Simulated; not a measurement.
# B2Pr, r2SCAN: a self-consistent calculation at fixed positions

Program: an electronic-structure code (development build), plane waves with its own PAW datasets. The cell is a known structure type with other elements put in, then strained and with its atoms displaced. It was generated, and needn't be a real material.

## Input

Lengths are in Å, energies in eV and positions fractional. Keys for the starting density, mixing and convergence are left out.

```yaml
crystal:
  lattice:
    - [3.365516, -0.011693, -0.025816]
    - [-1.692884, 2.943447, -0.035763]
    - [-0.027881, -0.060696, 3.574889]
  atoms:
    - { symbol: B, position: [0.346872, 0.679889, 0.514119] }
    - { symbol: B, position: [0.674729, 0.309873, 0.507267] }
    - { symbol: Pr, position: [0.982214, 0.001071, 0.028891] }
kpoints:
  mp_grid: { grid: [6, 6, 5], shift: [0.5, 0.0, 0.0] }
magnetization:
  spin_polarized: false
scf:
  occupations: { method: gaussian, width: 0.0119 }
  lower_state_search: standard
hamiltonian:
  pseudopotentials: { kind: paw }
  xc: r2scan
basis:
  ecutwfc: 500
```

## Result

- Free energy: -7261.5166 eV per cell, -2420.5055 eV per atom (its zero depends on the PAW datasets)
- Energy extrapolated to zero smearing: -7261.5164 eV per cell
- Valence electrons: 19
- k-points at the start of the run: 90
- Spin: not polarised

Electrons near each atom are the smooth valence density's integral over a sphere (radii in Å: B 1.15, Pr 1.40). The spheres may overlap, only waves up to 11 Å⁻¹ are summed, and the values aren't ionic charges.

| Atom | Electrons |
|---|---|
| B 1 | 3.00 |
| B 2 | 3.01 |
| Pr 3 | 10.78 |

Long-wave Fourier components of the smooth valence density, as its integral over the cell times exp(-iG·r), in electrons:

| h k l | d, Å | Re | Im |
|---|---|---|---|
| 0 0 1 | 3.573 | 3.39 | -1.05 |
| 0 1 0 | 2.936 | 4.26 | -0.08 |
| 1 -1 0 | 2.929 | 3.69 | 0.82 |
| 1 0 0 | 2.911 | 3.84 | 0.71 |
| 0 1 -1 | 2.307 | 3.98 | 0.64 |
| 1 0 -1 | 2.291 | 3.95 | 0.93 |
| 1 -1 1 | 2.269 | 4.07 | -0.35 |
| 1 -1 -1 | 2.262 | 3.98 | 0.88 |
| 0 1 1 | 2.232 | 3.56 | -0.58 |
| 1 0 1 | 2.224 | 3.83 | -0.32 |
| 0 0 2 | 1.786 | 1.81 | -0.57 |
| 1 -2 0 | 1.698 | 1.46 | 0.10 |
| 1 1 0 | 1.687 | 1.39 | 0.11 |
| 2 -1 0 | 1.683 | 1.38 | 0.19 |

This state isn't known to be the ground state.
